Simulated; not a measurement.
# CuBr, a composed functional: a self-consistent calculation at fixed positions

Program: an electronic-structure code (development build), plane waves with its own PAW datasets. The cell matches entry 9008841 of the Crystallography Open Database, at 1.050 times its volume per atom.

## Input

Lengths are in Å, energies in eV and positions fractional. Keys for the starting density, mixing and convergence are left out.

```yaml
crystal:
  lattice:
    - [0.0, 2.89148427, 2.89148427]
    - [2.89148427, 0.0, 2.89148427]
    - [2.89148427, 2.89148427, 0.0]
  atoms:
    - { symbol: Cu, position: [0.0, 0.0, 0.0], spin: 1.0 }
    - { symbol: Br, position: [0.25, 0.25, 0.25] }
kpoints:
  mp_grid: { grid: [3, 3, 3], shift: [0, 0, 0] }
magnetization:
  spin_polarized: true
scf:
  occupations: { method: gaussian, width: 0.05 }
hamiltonian:
  pseudopotentials: { kind: paw }
  xc: { preset: r2scan0, exx: 0.179 }
basis:
  ecutwfc: 500
```

## Result

The hybrid ran on the mesh above. Its free energy and density were then corrected to a 5×5×5 mesh, by adding the change that an r2SCAN run showed between the two meshes.

- Free energy: -9423.0801 eV per cell, -4711.5401 eV per atom (its zero depends on the PAW datasets)
- Valence electrons: 26
- k-points at the start of the run: 4
- Spin: collinear, with every site's spin moment under 0.01 μB

Electrons near each atom are the smooth valence density's integral over a sphere (radii in Å: Cu 1.40, Br 1.40). The spheres may overlap, only waves up to 11 Å⁻¹ are summed, and the values aren't ionic charges.

| Atom | Electrons |
|---|---|
| Cu 1 | 18.34 |
| Br 2 | 6.17 |

Long-wave Fourier components of the smooth valence density, as its integral over the cell times exp(-iG·r), in electrons:

| h k l | d, Å | Re | Im |
|---|---|---|---|
| 0 0 1 | 3.339 | 15.3 | -3.40 |
| 0 1 0 | 3.339 | 15.3 | -3.40 |
| 1 0 0 | 3.339 | 15.3 | -3.40 |
| 1 1 1 | 3.339 | 15.3 | 3.40 |
| 0 1 1 | 2.892 | 11.8 | 0.00 |
| 1 0 1 | 2.892 | 11.8 | 0.00 |
| 1 1 0 | 2.892 | 11.8 | 0.00 |
| 0 1 -1 | 2.045 | 12.6 | 0.00 |
| 1 0 -1 | 2.045 | 12.6 | 0.00 |
| 1 1 2 | 2.045 | 12.6 | 0.00 |
| 1 2 1 | 2.045 | 12.6 | 0.00 |
| 1 -1 0 | 2.045 | 12.6 | 0.00 |
| 2 1 1 | 2.045 | 12.6 | 0.00 |
| 0 1 2 | 1.744 | 10.3 | 0.22 |

This state isn't known to be the ground state.
